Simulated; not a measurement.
# I2CH6MgK2, PBEsol: a self-consistent calculation at fixed positions

Program: an electronic-structure code (development build), plane waves with its own PAW datasets. The cell is a stack of two films. It was generated, and needn't be a real material.

## Input

Lengths are in Å, energies in eV and positions fractional. Keys for the starting density, mixing and convergence are left out.

```yaml
crystal:
  lattice:
    - [4.262413, -0.006628, -0.047759]
    - [1.663906, 6.883168, 0.06568]
    - [-0.095576, 0.10229, 8.318924]
  atoms:
    - { symbol: I, position: [0.806042, 0.368637, 0.396826] }
    - { symbol: I, position: [0.424997, 0.713525, 0.058514] }
    - { symbol: C, position: [0.774383, 0.079902, 0.348772] }
    - { symbol: H, position: [0.850134, 0.048193, 0.23588] }
    - { symbol: H, position: [0.548006, 0.078784, 0.340362] }
    - { symbol: Mg, position: [0.972806, 0.592904, 0.628329] }
    - { symbol: K, position: [0.333769, 0.948225, 0.79112] }
    - { symbol: K, position: [0.547316, 0.425584, 0.920637] }
    - { symbol: H, position: [0.106831, 0.333353, 0.693423] }
    - { symbol: H, position: [0.845181, 0.864488, 0.559301] }
    - { symbol: H, position: [0.93007, 0.67894, 0.847968] }
    - { symbol: H, position: [0.452259, 0.596642, 0.630118] }
kpoints:
  mp_grid: { grid: [4, 3, 2], shift: [0.5, 0.5, 0.5] }
magnetization:
  spin_polarized: false
scf:
  occupations: { method: fermi_dirac }
  lower_state_search: "off"
hamiltonian:
  pseudopotentials: { kind: paw }
  xc: pbesol
basis:
  ecutwfc: 420
```

## Result

- Free energy: -20143.2617 eV per cell, -1678.6051 eV per atom (its zero depends on the PAW datasets)
- Energy extrapolated to zero smearing: -20143.2225 eV per cell
- Valence electrons: 72
- k-points at the start of the run: 12
- Spin: not polarised

Electrons near each atom are the smooth valence density's integral over a sphere (radii in Å: I 1.40, C 1.06, H 0.66, Mg 1.40, K 1.40). The spheres may overlap, only waves up to 11 Å⁻¹ are summed, and the values aren't ionic charges.

| Atom | Electrons |
|---|---|
| I 1 | 15.14 |
| I 2 | 15.34 |
| C 3 | 4.18 |
| H 4 | 0.96 |
| H 5 | 1.04 |
| Mg 6 | 9.08 |
| K 7 | 7.93 |
| K 8 | 8.21 |
| H 9 | 0.61 |
| H 10 | 0.54 |
| H 11 | 0.58 |
| H 12 | 0.61 |

Long-wave Fourier components of the smooth valence density, as its integral over the cell times exp(-iG·r), in electrons:

| h k l | d, Å | Re | Im |
|---|---|---|---|
| 0 0 1 | 8.316 | 0.93 | 1.41 |
| 0 1 0 | 6.884 | -17.2 | 6.83 |
| 0 1 1 | 5.368 | -4.41 | 16.9 |
| 0 1 -1 | 5.240 | 11.2 | 16.5 |
| 0 0 2 | 4.158 | 7.75 | 6.17 |
| 1 0 0 | 4.143 | -7.17 | 7.68 |
| 1 1 0 | 3.986 | 12.4 | -18.3 |
| 1 0 -1 | 3.750 | -35.0 | -18.2 |
| 1 0 1 | 3.668 | -12.5 | -14.3 |
| 1 1 -1 | 3.612 | 15.4 | 7.07 |
| 0 1 2 | 3.598 | 10.4 | 6.48 |
| 1 1 1 | 3.577 | 7.04 | -16.1 |
| 0 1 -2 | 3.521 | -34.2 | 2.48 |
| 0 2 0 | 3.442 | 1.37 | 4.39 |

This state isn't known to be the ground state.
